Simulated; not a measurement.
# Ge2Lu2Ag2, PBE: a self-consistent calculation at fixed positions

Program: an electronic-structure code (development build), plane waves with its own PAW datasets. The cell is a known structure type with other elements put in, then strained and with its atoms displaced. It was generated, and needn't be a real material.

## Input

Lengths are in Å, energies in eV and positions fractional. Keys for the starting density, mixing and convergence are left out.

```yaml
crystal:
  lattice:
    - [4.322894, 0.04961, 0.058587]
    - [-2.118484, 3.902765, 0.03746]
    - [0.091413, 0.120268, 6.732843]
  atoms:
    - { symbol: Ge, position: [0.308336, 0.625693, 0.255336] }
    - { symbol: Ge, position: [0.685515, 0.259597, 0.767924] }
    - { symbol: Lu, position: [0.946951, 0.045825, 0.999154] }
    - { symbol: Lu, position: [0.017583, 0.00367, 0.492021] }
    - { symbol: Ag, position: [0.254391, 0.626993, 0.695737] }
    - { symbol: Ag, position: [0.698267, 0.368994, 0.188864] }
kpoints:
  mp_grid: { grid: [5, 5, 3], shift: [0.0, 0.5, 0.5] }
magnetization:
  spin_polarized: false
scf:
  occupations: { method: fermi_dirac }
  lower_state_search: "off"
hamiltonian:
  pseudopotentials: { kind: paw }
  xc: pbe
basis:
  ecutwfc: 420
```

## Result

- Free energy: -53236.1273 eV per cell, -8872.6879 eV per atom (its zero depends on the PAW datasets)
- Energy extrapolated to zero smearing: -53236.1013 eV per cell
- Valence electrons: 116
- k-points at the start of the run: 38
- Spin: not polarised

Electrons near each atom are the smooth valence density's integral over a sphere (radii in Å: Ge 1.40, Lu 1.40, Ag 1.40). The spheres may overlap, only waves up to 11 Å⁻¹ are summed, and the values aren't ionic charges.

| Atom | Electrons |
|---|---|
| Ge 1 | 13.25 |
| Ge 2 | 13.46 |
| Lu 3 | 23.20 |
| Lu 4 | 22.92 |
| Ag 5 | 18.44 |
| Ag 6 | 18.45 |

Long-wave Fourier components of the smooth valence density, as the integral over the cell of the density times exp(-iG·r), in electrons:

| h k l | d, Å | Re | Im |
|---|---|---|---|
| 0 0 1 | 6.728 | 1.76 | -0.81 |
| 0 1 0 | 3.925 | 9.58 | -9.55 |
| 1 0 0 | 3.821 | 24.3 | 3.32 |
| 1 -1 0 | 3.751 | 3.55 | 12.3 |
| 0 1 1 | 3.442 | -1.62 | -7.87 |
| 1 0 1 | 3.381 | 2.86 | 21.4 |
| 0 0 2 | 3.364 | -4.25 | -13.0 |
| 0 1 -1 | 3.341 | 0.00 | -18.6 |
| 1 -1 1 | 3.286 | -9.76 | -4.90 |
| 1 -1 -1 | 3.267 | 2.79 | 12.2 |
| 1 0 -1 | 3.266 | -8.01 | 16.1 |
| 0 1 2 | 2.599 | 49.8 | 8.61 |
| 1 0 2 | 2.577 | 38.5 | 8.08 |
| 1 -1 2 | 2.513 | 46.8 | 12.2 |

This state isn't known to be the ground state.
